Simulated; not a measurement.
# Sb7Bi, PBEsol: a self-consistent calculation at fixed positions

Program: an electronic-structure code (development build), plane waves with its own PAW datasets. The cell is a crystal's, with a point defect. It was generated, and needn't be a real material.

## Input

Lengths are in Å, energies in eV and positions fractional. Keys for the starting density, mixing and convergence are left out.

```yaml
crystal:
  lattice:
    - [7.861306, -0.027502, -0.022355]
    - [1.987139, -6.288606, -0.017033]
    - [0.014794, -0.00955, -5.353208]
  atoms:
    - { symbol: Sb, position: [0.049448, 0.807242, 0.915937] }
    - { symbol: Sb, position: [0.545441, 0.803556, 0.906729] }
    - { symbol: Sb, position: [0.192715, 0.203538, 0.42434] }
    - { symbol: Sb, position: [0.694849, 0.200468, 0.410333] }
    - { symbol: Bi, position: [0.452215, 0.195688, 0.101529] }
    - { symbol: Sb, position: [0.950598, 0.191819, 0.080337] }
    - { symbol: Sb, position: [0.304649, 0.80572, 0.589385] }
    - { symbol: Sb, position: [0.793895, 0.796434, 0.582989] }
kpoints:
  mp_grid: { grid: [3, 3, 4], shift: [0.5, 0.5, 0.0] }
magnetization:
  spin_polarized: false
scf:
  occupations: { method: fermi_dirac }
  lower_state_search: "off"
hamiltonian:
  pseudopotentials: { kind: paw }
  xc: pbesol
basis:
  ecutwfc: 420
```

## Result

- Free energy: -57094.3421 eV per cell, -7136.7928 eV per atom (its zero depends on the PAW datasets)
- Energy extrapolated to zero smearing: -57094.3275 eV per cell
- Valence electrons: 120
- k-points at the start of the run: 19
- Spin: not polarised

Electrons near each atom are the smooth valence density's integral over a sphere (radii in Å: Sb 1.40, Bi 1.40). The spheres may overlap, only waves up to 11 Å⁻¹ are summed, and the values aren't ionic charges.

| Atom | Electrons |
|---|---|
| Sb 1 | 13.30 |
| Sb 2 | 13.38 |
| Sb 3 | 13.30 |
| Sb 4 | 13.35 |
| Bi 5 | 13.16 |
| Sb 6 | 13.31 |
| Sb 7 | 13.34 |
| Sb 8 | 13.26 |

Long-wave Fourier components of the smooth valence density, as its integral over the cell times exp(-iG·r), in electrons:

| h k l | d, Å | Re | Im |
|---|---|---|---|
| 1 0 0 | 7.488 | -0.60 | 0.22 |
| 0 1 0 | 6.282 | 33.4 | 0.20 |
| 1 1 0 | 5.752 | 0.08 | -1.64 |
| 0 0 1 | 5.353 | -1.22 | 0.46 |
| 1 0 1 | 4.364 | 2.56 | 0.19 |
| 1 0 -1 | 4.346 | 0.87 | 0.09 |
| 1 -1 0 | 4.221 | 0.10 | 1.08 |
| 0 1 1 | 4.082 | -41.5 | 1.40 |
| 0 1 -1 | 4.067 | 43.4 | 0.74 |
| 1 1 1 | 3.932 | 5.47 | -0.33 |
| 1 1 -1 | 3.906 | 0.19 | 0.68 |
| 2 1 0 | 3.759 | -0.97 | -0.33 |
| 2 0 0 | 3.744 | 0.94 | -1.64 |
| 1 -1 -1 | 3.314 | 0.55 | 0.38 |

This state isn't known to be the ground state.
